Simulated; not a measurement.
# Bi4Cd4I4Se8, r2SCAN: a self-consistent calculation at fixed positions

Program: an electronic-structure code (development build), plane waves with its own PAW datasets. The cell is a crystal's, with a point defect. It was generated, and needn't be a real material.

## Input

Lengths are in Å, energies in eV and positions fractional. Keys for the starting density, mixing and convergence are left out.

```yaml
crystal:
  lattice:
    - [-0.015729, 8.641279, 0.124596]
    - [6.909709, -2.173132, -0.043119]
    - [0.168298, 4.168884, -10.302563]
  atoms:
    - { symbol: Bi, position: [0.492792, 0.585605, 0.310476] }
    - { symbol: Cd, position: [0.995906, 0.590065, 0.307332] }
    - { symbol: Bi, position: [0.982006, 0.415582, 0.677836] }
    - { symbol: Bi, position: [0.512527, 0.431517, 0.684061] }
    - { symbol: Cd, position: [0.264705, 0.996751, 0.50624] }
    - { symbol: Bi, position: [0.707912, 0.962116, 0.497964] }
    - { symbol: Cd, position: [0.010105, 0.008112, 8.4e-05] }
    - { symbol: Cd, position: [0.501257, 0.981705, 0.990841] }
    - { symbol: I, position: [0.215616, 0.708896, 0.932565] }
    - { symbol: I, position: [0.702876, 0.689195, 0.914731] }
    - { symbol: I, position: [0.306581, 0.275553, 0.066152] }
    - { symbol: I, position: [0.770509, 0.260295, 0.082214] }
    - { symbol: Se, position: [0.343389, 0.84448, 0.248729] }
    - { symbol: Se, position: [0.822722, 0.859849, 0.265558] }
    - { symbol: Se, position: [0.15337, 0.171894, 0.741968] }
    - { symbol: Se, position: [0.651269, 0.132579, 0.746268] }
    - { symbol: Se, position: [0.401621, 0.711669, 0.562269] }
    - { symbol: Se, position: [0.89864, 0.716597, 0.531424] }
    - { symbol: Se, position: [0.085253, 0.306371, 0.45605] }
    - { symbol: Se, position: [0.582773, 0.282705, 0.447601] }
kpoints:
  mp_grid: { grid: [3, 3, 2], shift: [0.5, 0.0, 0.0] }
magnetization:
  spin_polarized: false
scf:
  occupations: { method: gaussian, width: 0.0536 }
  lower_state_search: "off"
hamiltonian:
  pseudopotentials: { kind: paw }
  xc: r2scan
total_charge: -1
basis:
  ecutwfc: 500
```

## Result

- Free energy: -156653.7236 eV per cell, -7832.6862 eV per atom (its zero depends on the PAW datasets)
- Energy extrapolated to zero smearing: -156653.7179 eV per cell
- Valence electrons: 337
- k-points at the start of the run: 10
- Spin: not polarised

Electrons near each atom are the smooth valence density's integral over a sphere (radii in Å: Bi 1.40, Cd 1.40, I 1.40, Se 1.40). The spheres may overlap, only waves up to 11 Å⁻¹ are summed, and the values aren't ionic charges.

| Atom | Electrons |
|---|---|
| Bi 1 | 12.63 |
| Cd 2 | 18.58 |
| Bi 3 | 12.76 |
| Bi 4 | 12.64 |
| Cd 5 | 18.55 |
| Bi 6 | 12.84 |
| Cd 7 | 18.49 |
| Cd 8 | 18.60 |
| I 9 | 15.11 |
| I 10 | 15.13 |
| I 11 | 15.12 |
| I 12 | 15.12 |
| Se 13 | 14.98 |
| Se 14 | 15.11 |
| Se 15 | 14.97 |
| Se 16 | 15.03 |
| Se 17 | 15.10 |
| Se 18 | 15.06 |
| Se 19 | 15.11 |
| Se 20 | 15.05 |

Long-wave Fourier components of the smooth valence density, as its integral over the cell times exp(-iG·r), in electrons:

| h k l | d, Å | Re | Im |
|---|---|---|---|
| 0 0 1 | 10.361 | -22.3 | -3.75 |
| 1 0 0 | 7.713 | -6.59 | -2.86 |
| 1 0 1 | 7.597 | -0.94 | -5.02 |
| 0 1 0 | 6.905 | 24.7 | 7.80 |
| 1 -1 0 | 6.094 | -9.06 | -2.76 |
| 1 -1 1 | 5.979 | -1.76 | 11.7 |
| 0 1 1 | 5.796 | 53.7 | -2.41 |
| 0 1 -1 | 5.697 | -3.78 | -7.20 |
| 1 0 -1 | 5.351 | -4.45 | 7.92 |
| 1 0 2 | 5.236 | -11.2 | -6.73 |
| 0 0 2 | 5.181 | 49.5 | 4.08 |
| 1 -1 -1 | 4.739 | 7.60 | -0.27 |
| 1 -1 2 | 4.582 | 5.84 | -7.20 |
| 1 1 1 | 4.534 | 23.8 | 4.25 |

This state isn't known to be the ground state.
